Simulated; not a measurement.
# Sn8O24Ba8, r2SCAN +U: a self-consistent calculation at fixed positions

Program: an electronic-structure code (development build), plane waves with its own PAW datasets. The cell is a crystal's, with a point defect. It was generated, and needn't be a real material.

## Input

Lengths are in Å, energies in eV and positions fractional. Keys for the starting density, mixing and convergence are left out.

```yaml
crystal:
  lattice:
    - [8.17844246, 0.0, 0.0]
    - [0.0, 8.17844246, 0.0]
    - [0.0, 0.0, 8.17844246]
  atoms:
    - { symbol: Sn, position: [0.0, 0.0, 0.0] }
    - { symbol: Sn, position: [0.0, 0.0, 0.5] }
    - { symbol: Sn, position: [0.0, 0.5, 0.0] }
    - { symbol: Sn, position: [0.0, 0.5, 0.5] }
    - { symbol: Sn, position: [0.5, 0.0, 0.0] }
    - { symbol: Sn, position: [0.5, 0.0, 0.5] }
    - { symbol: Sn, position: [0.5, 0.5, 0.010761196] }
    - { symbol: Sn, position: [0.5, 0.5, 0.489238804] }
    - { symbol: O, position: [0.25, 0.0, 0.0] }
    - { symbol: O, position: [0.25, 0.0, 0.5] }
    - { symbol: O, position: [0.25, 0.5, 0.0] }
    - { symbol: O, position: [0.25, 0.5, 0.5] }
    - { symbol: O, position: [0.75, 0.0, 0.0] }
    - { symbol: O, position: [0.75, 0.0, 0.5] }
    - { symbol: O, position: [0.75, 0.5, 0.0] }
    - { symbol: O, position: [0.75, 0.5, 0.5] }
    - { symbol: O, position: [0.0, 0.25, 0.0] }
    - { symbol: O, position: [0.0, 0.25, 0.5] }
    - { symbol: O, position: [0.0, 0.75, 0.0] }
    - { symbol: O, position: [0.0, 0.75, 0.5] }
    - { symbol: O, position: [0.5, 0.25, 0.0] }
    - { symbol: O, position: [0.5, 0.25, 0.5] }
    - { symbol: O, position: [0.5, 0.75, 0.0] }
    - { symbol: O, position: [0.5, 0.75, 0.5] }
    - { symbol: O, position: [0.0, 0.0, 0.25] }
    - { symbol: O, position: [0.0, 0.0, 0.75] }
    - { symbol: O, position: [0.0, 0.5, 0.25] }
    - { symbol: O, position: [0.0, 0.5, 0.75] }
    - { symbol: O, position: [0.5, 0.0, 0.25] }
    - { symbol: O, position: [0.5, 0.0, 0.75] }
    - { symbol: O, position: [0.5, 0.5, 0.25] }
    - { symbol: O, position: [0.5, 0.5, 0.75], spin: 1.0 }
    - { symbol: Ba, position: [0.25, 0.25, 0.25] }
    - { symbol: Ba, position: [0.25, 0.25, 0.75] }
    - { symbol: Ba, position: [0.25, 0.75, 0.25] }
    - { symbol: Ba, position: [0.25, 0.75, 0.75] }
    - { symbol: Ba, position: [0.75, 0.25, 0.25] }
    - { symbol: Ba, position: [0.75, 0.25, 0.75] }
    - { symbol: Ba, position: [0.75, 0.75, 0.25] }
    - { symbol: Ba, position: [0.75, 0.75, 0.75] }
kpoints:
  mp_grid: { grid: [3, 3, 3], shift: [0.0, 0.0, 0.0] }
magnetization:
  spin_polarized: true
scf:
  occupations: { method: fermi_dirac, width: 0.0348 }
hamiltonian:
  pseudopotentials: { kind: paw }
  xc: r2scan
  hubbard:
    projectors: all-electron-ortho-atomic
    sites: [{ species: O, l: p, u_eff: 6.08 }]
basis:
  ecutwfc: 500
total_charge: 1
```

## Result

- Free energy: -109674.6086 eV per cell, -2741.8652 eV per atom (its zero depends on the PAW datasets)
- Energy extrapolated to zero smearing: -109674.6086 eV per cell
- Valence electrons: 335
- k-points at the start of the run: 14 (the crystal's symmetry wasn't imposed)
- Spin: collinear

Electrons near each atom are the smooth valence density's integral over a sphere (radii in Å: Sn 1.40, O 0.95, Ba 1.40). The spheres may overlap, only waves up to 11 Å⁻¹ are summed, and the values aren't ionic charges. The spin moments are the program's own, from other spheres that don't overlap.

| Atom | Electrons | Spin moment, μB |
|---|---|---|
| Sn 1 | 12.68 | 0.00 |
| Sn 2 | 12.68 | 0.00 |
| Sn 3 | 12.68 | 0.00 |
| Sn 4 | 12.68 | 0.00 |
| Sn 5 | 12.68 | 0.00 |
| Sn 6 | 12.68 | 0.00 |
| Sn 7 | 12.73 | 0.00 |
| Sn 8 | 12.73 | 0.00 |
| O 9 | 5.85 | 0.00 |
| O 10 | 5.85 | 0.00 |
| O 11 | 5.85 | 0.00 |
| O 12 | 5.85 | 0.00 |
| O 13 | 5.85 | 0.00 |
| O 14 | 5.85 | 0.00 |
| O 15 | 5.85 | 0.00 |
| O 16 | 5.85 | 0.00 |
| O 17 | 5.85 | 0.00 |
| O 18 | 5.85 | 0.00 |
| O 19 | 5.85 | 0.00 |
| O 20 | 5.85 | 0.00 |
| O 21 | 5.85 | 0.00 |
| O 22 | 5.85 | 0.00 |
| O 23 | 5.85 | 0.00 |
| O 24 | 5.85 | 0.00 |
| O 25 | 5.85 | 0.00 |
| O 26 | 5.85 | 0.00 |
| O 27 | 5.85 | 0.00 |
| O 28 | 5.85 | 0.00 |
| O 29 | 5.85 | 0.00 |
| O 30 | 5.85 | 0.00 |
| O 31 | 5.93 | 0.00 |
| O 32 | 5.55 | 0.83 |
| Ba 33 | 7.37 | 0.00 |
| Ba 34 | 7.36 | 0.01 |
| Ba 35 | 7.37 | 0.00 |
| Ba 36 | 7.37 | 0.00 |
| Ba 37 | 7.37 | 0.00 |
| Ba 38 | 7.37 | 0.00 |
| Ba 39 | 7.37 | 0.00 |
| Ba 40 | 7.36 | 0.01 |

Long-wave Fourier components of the smooth valence density, as its integral over the cell times exp(-iG·r), in electrons:

| h k l | d, Å | Re | Im |
|---|---|---|---|
| 0 0 1 | 8.178 | 0.00 | -1.92 |
| 0 1 0 | 8.178 | 0.30 | 0.00 |
| 1 0 0 | 8.178 | 0.30 | 0.00 |
| 0 1 1 | 5.783 | 0.00 | 1.80 |
| 0 1 -1 | 5.783 | 0.00 | -1.80 |
| 1 0 1 | 5.783 | 0.00 | 1.80 |
| 1 0 -1 | 5.783 | 0.00 | -1.80 |
| 1 1 0 | 5.783 | -0.28 | 0.00 |
| 1 -1 0 | 5.783 | -0.37 | 0.00 |
| 1 1 1 | 4.722 | 0.00 | -1.68 |
| 1 1 -1 | 4.722 | 0.00 | 1.68 |
| 1 -1 1 | 4.722 | 0.00 | -1.79 |
| 1 -1 -1 | 4.722 | 0.00 | 1.79 |
| 0 0 2 | 4.089 | 78.7 | 0.00 |

This state isn't known to be the ground state.
